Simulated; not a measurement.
# O8Ba3, r2SCAN: a self-consistent calculation at fixed positions

Program: an electronic-structure code (development build), plane waves with its own PAW datasets. The cell is a crystal's, with a point defect. It was generated, and needn't be a real material.

## Input

Lengths are in Å, energies in eV and positions fractional. Keys for the starting density, mixing and convergence are left out.

```yaml
crystal:
  lattice:
    - [7.536114, -0.169263, 0.075116]
    - [-0.084631, 3.524636, -0.068344]
    - [3.844981, -0.224608, 7.880305]
  atoms:
    - { symbol: O, position: [0.329906, 0.543779, 0.305964] }
    - { symbol: O, position: [0.85401, 0.507838, 0.308258] }
    - { symbol: O, position: [0.382859, 0.984837, 0.685266] }
    - { symbol: O, position: [0.885661, 0.94257, 0.673796] }
    - { symbol: O, position: [0.981098, 0.067474, 0.001307] }
    - { symbol: O, position: [0.527138, 0.993278, 0.981498] }
    - { symbol: O, position: [0.242195, 0.536162, 0.992831] }
    - { symbol: O, position: [0.727366, 0.575515, 0.013844] }
    - { symbol: Ba, position: [0.111728, 0.498496, 0.767496] }
    - { symbol: Ba, position: [0.622281, 0.488656, 0.755524] }
    - { symbol: Ba, position: [0.617525, 0.019424, 0.288309] }
kpoints:
  mp_grid: { grid: [3, 5, 3], shift: [0.5, 0.5, 0.5] }
magnetization:
  spin_polarized: false
scf:
  occupations: { method: fermi_dirac }
  lower_state_search: "off"
hamiltonian:
  pseudopotentials: { kind: paw }
  xc: r2scan
total_charge: 2
basis:
  ecutwfc: 500
```

## Result

- Free energy: -22427.8792 eV per cell, -2038.8981 eV per atom (its zero depends on the PAW datasets)
- Energy extrapolated to zero smearing: -22427.4530 eV per cell
- Valence electrons: 76
- k-points at the start of the run: 23
- Spin: not polarised

Electrons near each atom are the smooth valence density's integral over a sphere (radii in Å: O 0.95, Ba 1.40). The spheres may overlap, only waves up to 11 Å⁻¹ are summed, and the values aren't ionic charges.

| Atom | Electrons |
|---|---|
| O 1 | 5.10 |
| O 2 | 5.17 |
| O 3 | 5.38 |
| O 4 | 5.33 |
| O 5 | 5.20 |
| O 6 | 5.18 |
| O 7 | 5.08 |
| O 8 | 5.21 |
| Ba 9 | 7.38 |
| Ba 10 | 7.39 |
| Ba 11 | 7.30 |

Long-wave Fourier components of the smooth valence density, as its integral over the cell times exp(-iG·r), in electrons:

| h k l | d, Å | Re | Im |
|---|---|---|---|
| 0 0 1 | 7.838 | 13.2 | 8.37 |
| 1 0 1 | 6.836 | 5.66 | 4.26 |
| 1 0 0 | 6.738 | -4.88 | 6.49 |
| 1 0 2 | 4.330 | 3.56 | -3.63 |
| 1 0 -1 | 4.256 | -3.30 | -2.68 |
| 0 0 2 | 3.919 | -9.05 | 3.18 |
| 2 0 1 | 3.764 | 4.89 | -3.31 |
| 0 1 0 | 3.520 | -4.06 | 4.25 |
| 2 0 2 | 3.418 | 5.92 | -3.89 |
| 2 0 0 | 3.369 | -1.47 | 3.05 |
| 0 1 -1 | 3.256 | -1.44 | -5.22 |
| 1 -1 1 | 3.206 | 5.09 | 7.34 |
| 0 1 1 | 3.168 | -2.48 | 5.60 |
| 1 -1 0 | 3.153 | -3.47 | 5.05 |

This state isn't known to be the ground state.
